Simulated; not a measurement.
# Se2CrCu, LDA: a self-consistent calculation at fixed positions

Program: an electronic-structure code (development build), plane waves with its own PAW datasets. The cell is a crystal's, with a point defect. It was generated, and needn't be a real material.

## Input

Lengths are in Å, energies in eV and positions fractional. Keys for the starting density, mixing and convergence are left out.

```yaml
crystal:
  lattice:
    - [3.557797, -0.029548, 0.046607]
    - [-1.804487, 3.158775, -0.044124]
    - [-1.705282, 1.0204, 6.251389]
  atoms:
    - { symbol: Se, position: [0.006005, 0.004195, 0.009128] }
    - { symbol: Cr, position: [0.135366, 0.869897, 0.379831] }
    - { symbol: Se, position: [0.748638, 0.263374, 0.225283] }
    - { symbol: Cu, position: [0.283095, 0.730177, 0.778744] }
kpoints:
  mp_grid: { grid: [6, 6, 3], shift: [0.0, 0.5, 0.5] }
magnetization:
  spin_polarized: false
scf:
  occupations: { method: fermi_dirac, width: 0.0113 }
  lower_state_search: "off"
hamiltonian:
  pseudopotentials: { kind: paw }
  xc: lda
basis:
  ecutwfc: 420
```

## Result

- Free energy: -20641.3569 eV per cell, -5160.3392 eV per atom (its zero depends on the PAW datasets)
- Energy extrapolated to zero smearing: -20641.3555 eV per cell
- Valence electrons: 65
- k-points at the start of the run: 54
- Spin: not polarised

Electrons near each atom are the smooth valence density's integral over a sphere (radii in Å: Se 1.40, Cr 1.40, Cu 1.40). The spheres may overlap, only waves up to 11 Å⁻¹ are summed, and the values aren't ionic charges.

| Atom | Electrons |
|---|---|
| Se 1 | 15.43 |
| Cr 2 | 13.86 |
| Se 3 | 15.68 |
| Cu 4 | 18.44 |

Long-wave Fourier components of the smooth valence density, as the integral over the cell of the density times exp(-iG·r), in electrons:

| h k l | d, Å | Re | Im |
|---|---|---|---|
| 0 0 1 | 6.280 | 10.6 | -6.24 |
| 0 0 2 | 3.140 | -12.9 | 10.3 |
| 0 1 0 | 3.107 | 14.9 | 10.3 |
| 1 -1 -1 | 3.061 | 19.7 | 10.3 |
| 1 0 0 | 3.042 | 14.1 | -10.9 |
| 1 -1 0 | 2.986 | -14.6 | -5.72 |
| 0 1 1 | 2.970 | -14.4 | -10.2 |
| 1 0 -1 | 2.909 | -13.9 | 11.3 |
| 0 1 -1 | 2.631 | 23.9 | 1.64 |
| 1 0 1 | 2.594 | 23.5 | -3.76 |
| 1 -1 -2 | 2.565 | 24.2 | -0.26 |
| 1 -1 1 | 2.437 | -4.38 | 3.37 |
| 0 1 2 | 2.398 | -1.50 | 0.81 |
| 1 0 -2 | 2.363 | -1.23 | -0.75 |

This state isn't known to be the ground state. Spin polarisation was switched off, and a magnetic state may lie much lower.
